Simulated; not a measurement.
# Sr3As3Na3, a composed functional: a self-consistent calculation at fixed positions

Program: an electronic-structure code (development build), plane waves with its own PAW datasets. The cell matches entry 8104016 of the Crystallography Open Database, at 1.006 times its volume per atom.

## Input

Lengths are in Å, energies in eV and positions fractional. Keys for the starting density, mixing and convergence are left out.

```yaml
crystal:
  lattice:
    - [3.922772, 6.794437, 0.0]
    - [-3.922772, 6.794437, 0.0]
    - [0.0, 0.0, 4.594689]
  atoms:
    - { symbol: Sr, position: [0.58365, 0.41635, 0.5] }
    - { symbol: Sr, position: [0.41635, 0.0, 0.5] }
    - { symbol: Sr, position: [0.0, 0.58365, 0.5] }
    - { symbol: As, position: [0.0, 0.0, 0.5] }
    - { symbol: As, position: [0.33333, 0.33334, 0.0] }
    - { symbol: As, position: [0.66667, 0.66666, 0.0] }
    - { symbol: Na, position: [0.24098, 0.75902, 0.0] }
    - { symbol: Na, position: [0.75902, 0.0, 0.0] }
    - { symbol: Na, position: [0.0, 0.24098, 0.0] }
kpoints:
  mp_grid: { grid: [3, 3, 4], shift: [0.0, 0.0, 0.0] }
magnetization:
  spin_polarized: false
scf:
  occupations: { method: gaussian, width: 0.0524 }
  lower_state_search: "off"
hamiltonian:
  pseudopotentials: { kind: paw }
  xc: { exchange: { rpw86: 0.6, b88: 0.4 }, correlation: lyp }
basis:
  ecutwfc: 420
```

## Result

- Free energy: -29842.3794 eV per cell, -3315.8199 eV per atom (its zero depends on the PAW datasets)
- Energy extrapolated to zero smearing: -29842.3794 eV per cell
- Valence electrons: 102
- k-points at the start of the run: 9
- Spin: not polarised

Electrons near each atom are the smooth valence density's integral over a sphere (radii in Å: Sr 1.40, As 1.40, Na 1.40). The spheres may overlap, only waves up to 11 Å⁻¹ are summed, and the values aren't ionic charges.

| Atom | Electrons |
|---|---|
| Sr 1 | 8.03 |
| Sr 2 | 8.03 |
| Sr 3 | 8.03 |
| As 4 | 14.09 |
| As 5 | 14.10 |
| As 6 | 14.10 |
| Na 7 | 8.37 |
| Na 8 | 8.37 |
| Na 9 | 8.37 |

Long-wave Fourier components of the smooth valence density, as its integral over the cell times exp(-iG·r), in electrons:

| h k l | d, Å | Re | Im |
|---|---|---|---|
| 1 0 0 | 6.794 | 3.21 | 0.00 |
| 0 1 0 | 6.794 | 3.21 | 0.00 |
| 1 1 0 | 6.794 | 3.21 | 0.00 |
| 0 0 1 | 4.595 | 15.5 | 0.00 |
| 1 -1 0 | 3.923 | 21.9 | 2.50 |
| 2 1 0 | 3.923 | 21.9 | -2.50 |
| 1 2 0 | 3.923 | 21.9 | 2.50 |
| 0 1 1 | 3.806 | -11.1 | 0.00 |
| 0 1 -1 | 3.806 | -11.1 | 0.00 |
| 1 0 1 | 3.806 | -11.1 | 0.00 |
| 1 0 -1 | 3.806 | -11.1 | 0.00 |
| 1 1 1 | 3.806 | -11.1 | 0.00 |
| 1 1 -1 | 3.806 | -11.1 | 0.00 |
| 2 0 0 | 3.397 | 3.67 | 0.00 |

This state isn't known to be the ground state.
